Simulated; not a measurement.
# Sc2KSe6, a composed functional: a self-consistent calculation at fixed positions

Program: an electronic-structure code (development build), plane waves with its own PAW datasets. The cell is a known structure type with other elements put in, at an estimated volume. It was generated, and needn't be a real material.

## Input

Lengths are in Å, energies in eV and positions fractional. Keys for the starting density, mixing and convergence are left out.

```yaml
crystal:
  lattice:
    - [0.0, 5.463874, 0.0]
    - [3.99001, 0.0, 0.0]
    - [1.995005, 2.731937, -10.65828]
  atoms:
    - { symbol: Sc, position: [0.32122, 0.82122, 0.35756] }
    - { symbol: Sc, position: [0.67878, 0.17878, 0.64244] }
    - { symbol: K, position: [0.0, 0.0, 0.0] }
    - { symbol: Se, position: [0.22643, 0.22643, 0.54714] }
    - { symbol: Se, position: [0.77357, 0.77357, 0.45286] }
    - { symbol: Se, position: [0.63881, 0.39568, 0.20864] }
    - { symbol: Se, position: [0.15255, 0.39568, 0.20864] }
    - { symbol: Se, position: [0.36119, 0.60432, 0.79136] }
    - { symbol: Se, position: [0.84745, 0.60432, 0.79136] }
kpoints:
  mp_grid: { grid: [4, 5, 2], shift: [0.5, 0.0, 0.5] }
magnetization:
  spin_polarized: false
scf:
  occupations: { method: fermi_dirac, width: 0.0293 }
  lower_state_search: "off"
hamiltonian:
  pseudopotentials: { kind: paw }
  xc: { exchange: r2scan, correlation: pbe }
basis:
  ecutwfc: 500
```

## Result

- Free energy: -38700.4237 eV per cell, -4300.0471 eV per atom (its zero depends on the PAW datasets)
- Energy extrapolated to zero smearing: -38700.4187 eV per cell
- Valence electrons: 127
- k-points at the start of the run: 20
- Spin: not polarised

Electrons near each atom are the smooth valence density's integral over a sphere (radii in Å: Sc 1.40, K 1.40, Se 1.40). The spheres may overlap, only waves up to 11 Å⁻¹ are summed, and the values aren't ionic charges.

| Atom | Electrons |
|---|---|
| Sc 1 | 9.26 |
| Sc 2 | 9.26 |
| K 3 | 7.87 |
| Se 4 | 14.98 |
| Se 5 | 14.98 |
| Se 6 | 14.93 |
| Se 7 | 14.93 |
| Se 8 | 14.93 |
| Se 9 | 14.93 |

Long-wave Fourier components of the smooth valence density, as its integral over the cell times exp(-iG·r), in electrons:

| h k l | d, Å | Re | Im |
|---|---|---|---|
| 0 0 1 | 10.658 | -18.2 | 0.00 |
| 0 0 2 | 5.329 | -21.8 | 0.00 |
| 1 0 0 | 5.293 | 1.78 | 0.00 |
| 1 0 1 | 5.293 | 1.78 | 0.00 |
| 1 0 2 | 4.331 | 11.6 | 0.00 |
| 1 0 -1 | 4.331 | 11.6 | 0.00 |
| 0 1 0 | 3.922 | -23.4 | 0.00 |
| 0 1 1 | 3.922 | -23.4 | 0.00 |
| 0 0 3 | 3.553 | -30.3 | 0.00 |
| 0 1 2 | 3.479 | 0.07 | 0.00 |
| 0 1 -1 | 3.479 | 0.07 | 0.00 |
| 1 0 3 | 3.361 | 12.6 | 0.00 |
| 1 0 -2 | 3.361 | 12.6 | 0.00 |
| 1 1 1 | 3.222 | 17.1 | 0.00 |

This state isn't known to be the ground state.
